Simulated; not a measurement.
# Ge2H, a composed functional: a self-consistent calculation at fixed positions

Program: an electronic-structure code (development build), plane waves with its own PAW datasets. The cell is a known structure type with other elements put in, then strained and with its atoms displaced. It was generated, and needn't be a real material.

## Input

Lengths are in Å, energies in eV and positions fractional. Keys for the starting density, mixing and convergence are left out.

```yaml
crystal:
  lattice:
    - [0.011216, 3.129968, -0.004439]
    - [3.136565, 0.011216, -0.007329]
    - [1.582933, 1.576069, -3.848088]
  atoms:
    - { symbol: Ge, position: [0.354107, 0.366911, 0.288015] }
    - { symbol: Ge, position: [0.684934, 0.723004, 0.624697] }
    - { symbol: H, position: [0.000265, 0.003383, 0.01526] }
kpoints:
  mp_grid: { grid: [6, 6, 5], shift: [0.0, 0.5, 0.0] }
magnetization:
  spin_polarized: false
scf:
  occupations: { method: fermi_dirac }
  lower_state_search: "off"
hamiltonian:
  pseudopotentials: { kind: paw }
  xc: { exchange: r2scan, correlation: pbesol }
basis:
  ecutwfc: 500
```

## Result

- Free energy: -8629.7164 eV per cell, -2876.5721 eV per atom (its zero depends on the PAW datasets)
- Energy extrapolated to zero smearing: -8629.6985 eV per cell
- Valence electrons: 29
- k-points at the start of the run: 90
- Spin: not polarised

Electrons near each atom are the smooth valence density's integral over a sphere (radii in Å: Ge 1.40, H 0.66). The spheres may overlap, only waves up to 11 Å⁻¹ are summed, and the values aren't ionic charges.

| Atom | Electrons |
|---|---|
| Ge 1 | 13.04 |
| Ge 2 | 13.04 |
| H 3 | 0.58 |

Long-wave Fourier components of the smooth valence density, as its integral over the cell times exp(-iG·r), in electrons:

| h k l | d, Å | Re | Im |
|---|---|---|---|
| 0 0 1 | 3.842 | -9.54 | -2.97 |
| 0 1 1 | 2.909 | -10.1 | 0.01 |
| 1 0 1 | 2.901 | -8.73 | -1.50 |
| 0 1 0 | 2.899 | -7.27 | 2.28 |
| 1 0 0 | 2.896 | -8.85 | 1.17 |
| 1 1 1 | 2.224 | 16.2 | -2.13 |
| 1 -1 0 | 2.208 | 16.0 | 2.51 |
| 0 1 2 | 1.988 | 14.3 | 3.70 |
| 1 0 2 | 1.985 | 13.6 | 5.88 |
| 1 0 -1 | 1.980 | 13.7 | -5.53 |
| 0 1 -1 | 1.979 | 12.6 | -7.54 |
| 1 1 2 | 1.929 | -5.50 | -0.94 |
| 0 0 2 | 1.921 | -5.63 | -3.81 |
| 1 1 0 | 1.920 | -6.71 | 3.05 |

This state isn't known to be the ground state.
